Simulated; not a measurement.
# Lu2Si2I2, a composed functional: a self-consistent calculation at fixed positions

Program: an electronic-structure code (development build), plane waves with its own PAW datasets. The cell is a known structure type with other elements put in, at an estimated volume. It was generated, and needn't be a real material.

## Input

Lengths are in Å, energies in eV and positions fractional. Keys for the starting density, mixing and convergence are left out.

```yaml
crystal:
  lattice:
    - [2.396264, 4.15045, 0.0]
    - [-2.396264, 4.15045, 0.0]
    - [0.0, 0.0, 8.031723]
  atoms:
    - { symbol: Lu, position: [0.0, 0.0, 0.0] }
    - { symbol: Lu, position: [0.0, 0.0, 0.5] }
    - { symbol: Si, position: [0.3333, 0.3334, 0.295] }
    - { symbol: Si, position: [0.3334, 0.3333, 0.705] }
    - { symbol: I, position: [0.6667, 0.6666, 0.222] }
    - { symbol: I, position: [0.6666, 0.6667, 0.778] }
kpoints:
  mp_grid: { grid: [4, 4, 3], shift: [0.0, 0.0, 0.0] }
magnetization:
  spin_polarized: false
scf:
  occupations: { method: fermi_dirac }
  lower_state_search: "off"
hamiltonian:
  pseudopotentials: { kind: paw }
  xc:
    exchange: { pbe: { weight: 1.0, kappa: 0.833, mu: 0.2409 } }
    correlation: { pbe: { weight: 1.0, beta: 0.0784 } }
basis:
  ecutwfc: 420
```

## Result

- Free energy: -45843.2291 eV per cell, -7640.5382 eV per atom (its zero depends on the PAW datasets)
- Energy extrapolated to zero smearing: -45843.1513 eV per cell
- Valence electrons: 92
- k-points at the start of the run: 17
- Spin: not polarised

Electrons near each atom are the smooth valence density's integral over a sphere (radii in Å: Lu 1.40, Si 1.40, I 1.40). The spheres may overlap, only waves up to 11 Å⁻¹ are summed, and the values aren't ionic charges.

| Atom | Electrons |
|---|---|
| Lu 1 | 22.66 |
| Lu 2 | 22.69 |
| Si 3 | 3.09 |
| Si 4 | 3.09 |
| I 5 | 15.10 |
| I 6 | 15.10 |

Long-wave Fourier components of the smooth valence density, as its integral over the cell times exp(-iG·r), in electrons:

| h k l | d, Å | Re | Im |
|---|---|---|---|
| 0 0 1 | 8.032 | 3.54 | 0.00 |
| 0 1 0 | 4.151 | 25.2 | 18.1 |
| 1 0 0 | 4.151 | 25.2 | 18.1 |
| 1 1 0 | 4.150 | 25.2 | -18.1 |
| 0 0 2 | 4.016 | 12.7 | 0.00 |
| 0 1 1 | 3.687 | -1.63 | 4.42 |
| 0 1 -1 | 3.687 | -1.62 | 4.40 |
| 1 0 1 | 3.687 | -1.62 | 4.40 |
| 1 0 -1 | 3.687 | -1.63 | 4.42 |
| 1 1 1 | 3.687 | -1.63 | -4.41 |
| 1 1 -1 | 3.687 | -1.63 | -4.41 |
| 0 1 2 | 2.886 | 43.3 | -14.5 |
| 0 1 -2 | 2.886 | 43.3 | -14.5 |
| 1 0 2 | 2.886 | 43.3 | -14.5 |

This state isn't known to be the ground state.
